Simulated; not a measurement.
# YOs2B2, r2SCAN: a self-consistent calculation at fixed positions

Program: an electronic-structure code (development build), plane waves with its own PAW datasets. The cell is a known structure type with other elements put in, at an estimated volume. It was generated, and needn't be a real material.

## Input

Lengths are in Å, energies in eV and positions fractional. Keys for the starting density, mixing and convergence are left out.

```yaml
crystal:
  lattice:
    - [0.0, 3.779856, 0.0]
    - [3.779856, 0.0, 0.0]
    - [1.889928, 1.889928, -4.428814]
  atoms:
    - { symbol: "Y", position: [0.0, 0.0, 0.0] }
    - { symbol: Os, position: [0.75, 0.25, 0.5] }
    - { symbol: Os, position: [0.25, 0.75, 0.5] }
    - { symbol: B, position: [0.375, 0.375, 0.25] }
    - { symbol: B, position: [0.625, 0.625, 0.75] }
kpoints:
  mp_grid: { grid: [5, 5, 4], shift: [0.0, 0.0, 0.0] }
magnetization:
  spin_polarized: false
scf:
  occupations: { method: fermi_dirac }
  lower_state_search: "off"
hamiltonian:
  pseudopotentials: { kind: paw }
  xc: r2scan
basis:
  ecutwfc: 500
```

## Result

- Free energy: -26969.7401 eV per cell, -5393.9480 eV per atom (its zero depends on the PAW datasets)
- Energy extrapolated to zero smearing: -26969.6989 eV per cell
- Valence electrons: 49
- k-points at the start of the run: 33
- Spin: not polarised

Electrons near each atom are the smooth valence density's integral over a sphere (radii in Å: Y 1.40, Os 1.40, B 1.15). The spheres may overlap, only waves up to 11 Å⁻¹ are summed, and the values aren't ionic charges.

| Atom | Electrons |
|---|---|
| Y 1 | 9.14 |
| Os 2 | 15.48 |
| Os 3 | 15.48 |
| B 4 | 3.13 |
| B 5 | 3.13 |

Long-wave Fourier components of the smooth valence density, as its integral over the cell times exp(-iG·r), in electrons:

| h k l | d, Å | Re | Im |
|---|---|---|---|
| 0 0 1 | 4.429 | -16.9 | 0.00 |
| 0 1 0 | 3.477 | 3.78 | 0.00 |
| 0 1 1 | 3.477 | 3.78 | 0.00 |
| 1 0 0 | 3.477 | 3.78 | 0.00 |
| 1 0 1 | 3.477 | 3.78 | 0.00 |
| 1 1 1 | 2.673 | -9.17 | 0.00 |
| 1 -1 0 | 2.673 | -9.17 | 0.00 |
| 0 1 2 | 2.327 | 4.88 | 0.00 |
| 0 1 -1 | 2.327 | 4.88 | 0.00 |
| 1 0 2 | 2.327 | 4.88 | 0.00 |
| 1 0 -1 | 2.327 | 4.88 | 0.00 |
| 1 1 0 | 2.288 | 16.5 | 0.00 |
| 1 1 2 | 2.288 | 16.5 | 0.00 |
| 1 -1 1 | 2.288 | 16.5 | 0.00 |

This state isn't known to be the ground state.
